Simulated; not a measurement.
# Zn8Tb4, PBE: a self-consistent calculation at fixed positions

Program: an electronic-structure code (development build), plane waves with its own PAW datasets. The cell is a known structure type with other elements put in, at an estimated volume. It was generated, and needn't be a real material.

## Input

Lengths are in Å, energies in eV and positions fractional. Keys for the starting density, mixing and convergence are left out.

```yaml
crystal:
  lattice:
    - [2.2670066, 3.55367257, 3.88505533]
    - [6.80101979, 3.55367257, -3.88505533]
    - [0.0, 7.10734514, 0.0]
  atoms:
    - { symbol: Zn, position: [0.2505, 0.9165, 0.9545] }
    - { symbol: Zn, position: [0.7505, 0.4165, 0.4545] }
    - { symbol: Zn, position: [0.2505, 0.9165, 0.3785] }
    - { symbol: Zn, position: [0.7505, 0.4165, 0.8785] }
    - { symbol: Zn, position: [0.2495, 0.5835, 0.5455] }
    - { symbol: Zn, position: [0.7495, 0.0835, 0.0455] }
    - { symbol: Zn, position: [0.2495, 0.5835, 0.1215] }
    - { symbol: Zn, position: [0.7495, 0.0835, 0.6215] }
    - { symbol: Tb, position: [0.34, 0.22, 0.47], spin: 6.0 }
    - { symbol: Tb, position: [0.84, 0.72, 0.97], spin: 6.0 }
    - { symbol: Tb, position: [0.16, 0.28, 0.03], spin: 6.0 }
    - { symbol: Tb, position: [0.66, 0.78, 0.53], spin: 6.0 }
kpoints:
  mp_grid: { grid: [4, 3, 4], shift: [0.5, 0.0, 0.5] }
magnetization:
  spin_polarized: true
scf:
  occupations: { method: fermi_dirac }
hamiltonian:
  pseudopotentials: { kind: paw }
  xc: pbe
basis:
  ecutwfc: 420
```

## Result

- Free energy: -66331.4369 eV per cell, -5527.6197 eV per atom (its zero depends on the PAW datasets)
- Energy extrapolated to zero smearing: -66330.9383 eV per cell
- Valence electrons: 172
- k-points at the start of the run: 24
- Spin: collinear
- Total spin moment of the cell: about 24.1 μB

Electrons near each atom are the smooth valence density's integral over a sphere (radii in Å: Zn 1.40, Tb 1.40). The spheres may overlap, only waves up to 11 Å⁻¹ are summed, and the values aren't ionic charges. The spin moments are the program's own, from other spheres that don't overlap.

| Atom | Electrons | Spin moment, μB |
|---|---|---|
| Zn 1 | 11.31 | 0.00 |
| Zn 2 | 11.31 | 0.00 |
| Zn 3 | 11.31 | 0.00 |
| Zn 4 | 11.31 | 0.00 |
| Zn 5 | 11.31 | 0.00 |
| Zn 6 | 11.31 | 0.00 |
| Zn 7 | 11.31 | 0.00 |
| Zn 8 | 11.31 | 0.00 |
| Tb 9 | 16.73 | 5.84 |
| Tb 10 | 16.73 | 5.84 |
| Tb 11 | 16.73 | 5.84 |
| Tb 12 | 16.73 | 5.84 |

Long-wave Fourier components of the smooth valence density, as its integral over the cell times exp(-iG·r), in electrons:

| h k l | d, Å | Re | Im |
|---|---|---|---|
| 0 1 1 | 5.244 | -5.78 | 0.00 |
| 1 0 1 | 5.244 | 5.79 | 0.00 |
| 1 1 0 | 3.916 | -12.7 | 0.00 |
| 0 2 0 | 3.916 | -12.7 | 0.00 |
| 1 -1 0 | 3.885 | 1.20 | 0.00 |
| 1 1 2 | 3.554 | 13.8 | 0.00 |
| 1 0 -1 | 2.725 | 42.0 | 0.00 |
| 2 1 1 | 2.725 | -42.0 | 0.00 |
| 0 3 1 | 2.725 | 42.1 | 0.00 |
| 1 -2 1 | 2.725 | -42.0 | 0.00 |
| 0 0 2 | 2.632 | 65.9 | 0.00 |
| 2 2 2 | 2.632 | 65.9 | 0.00 |
| 1 3 2 | 2.632 | 65.9 | 0.00 |
| 1 -1 2 | 2.632 | 65.9 | 0.00 |

This state isn't known to be the ground state. An open f shell has many self-consistent states, and a run often ends in a higher one.
